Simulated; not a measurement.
# Al2Ag2Te4, r2SCAN: a self-consistent calculation at fixed positions

Program: an electronic-structure code (development build), plane waves with its own PAW datasets. The cell is a slab in vacuum. It was generated, and needn't be a real material.

## Input

Lengths are in Å, energies in eV and positions fractional. Keys for the starting density, mixing and convergence are left out.

```yaml
crystal:
  lattice:
    - [7.496731, 0.0, 0.0]
    - [2.730949, -5.740618, 0.0]
    - [0.0, 0.0, 21.71222113]
  atoms:
    - { symbol: Al, position: [0.179831, 0.417227, 0.48063513] }
    - { symbol: Al, position: [0.571781, 0.726769, 0.41065756] }
    - { symbol: Ag, position: [0.421401, 0.810697, 0.60851541] }
    - { symbol: Ag, position: [0.824186, 0.080171, 0.55177928] }
    - { symbol: Te, position: [0.899742, 0.344128, 0.45768169] }
    - { symbol: Te, position: [0.475379, 0.99687, 0.50502703] }
    - { symbol: Te, position: [0.096395, 0.670143, 0.57808766] }
    - { symbol: Te, position: [0.24124, 0.587319, 0.39148459] }
kpoints:
  mp_grid: { grid: [3, 3, 1], shift: [0.5, 0.5, 0.0] }
magnetization:
  spin_polarized: false
scf:
  occupations: { method: fermi_dirac }
  lower_state_search: "off"
hamiltonian:
  pseudopotentials: { kind: paw }
  xc: r2scan
efield:
  axis: 3
  dipole_correction: true
basis:
  ecutwfc: 500
```

## Result

- Free energy: -44266.2490 eV per cell, -5533.2811 eV per atom (its zero depends on the PAW datasets)
- Energy extrapolated to zero smearing: -44266.2070 eV per cell
- Valence electrons: 108
- k-points at the start of the run: 5
- Spin: not polarised

Electrons near each atom are the smooth valence density's integral over a sphere (radii in Å: Al 1.40, Ag 1.40, Te 1.40). The spheres may overlap, only waves up to 11 Å⁻¹ are summed, and the values aren't ionic charges.

| Atom | Electrons |
|---|---|
| Al 1 | 2.44 |
| Al 2 | 1.70 |
| Ag 3 | 17.89 |
| Ag 4 | 17.97 |
| Te 5 | 14.21 |
| Te 6 | 14.22 |
| Te 7 | 14.17 |
| Te 8 | 14.17 |

Long-wave Fourier components of the smooth valence density, as its integral over the cell times exp(-iG·r), in electrons:

| h k l | d, Å | Re | Im |
|---|---|---|---|
| 0 0 1 | 21.712 | -95.0 | 9.78 |
| 0 0 2 | 10.856 | 62.1 | -17.0 |
| 0 0 3 | 7.237 | -22.9 | 19.8 |
| 1 0 0 | 6.770 | 1.79 | -10.0 |
| 1 0 1 | 6.463 | -5.40 | 0.45 |
| 1 0 -1 | 6.463 | -0.57 | 9.74 |
| 1 1 0 | 5.768 | 8.86 | 2.01 |
| 1 0 2 | 5.744 | 9.11 | 13.2 |
| 1 0 -2 | 5.744 | 1.72 | 0.32 |
| 0 1 0 | 5.741 | 6.83 | 16.3 |
| 1 1 1 | 5.575 | -1.81 | 0.41 |
| 1 1 -1 | 5.575 | -10.5 | -3.53 |
| 0 1 1 | 5.550 | -19.0 | 5.09 |
| 0 1 -1 | 5.550 | 2.16 | -25.7 |

This state isn't known to be the ground state.
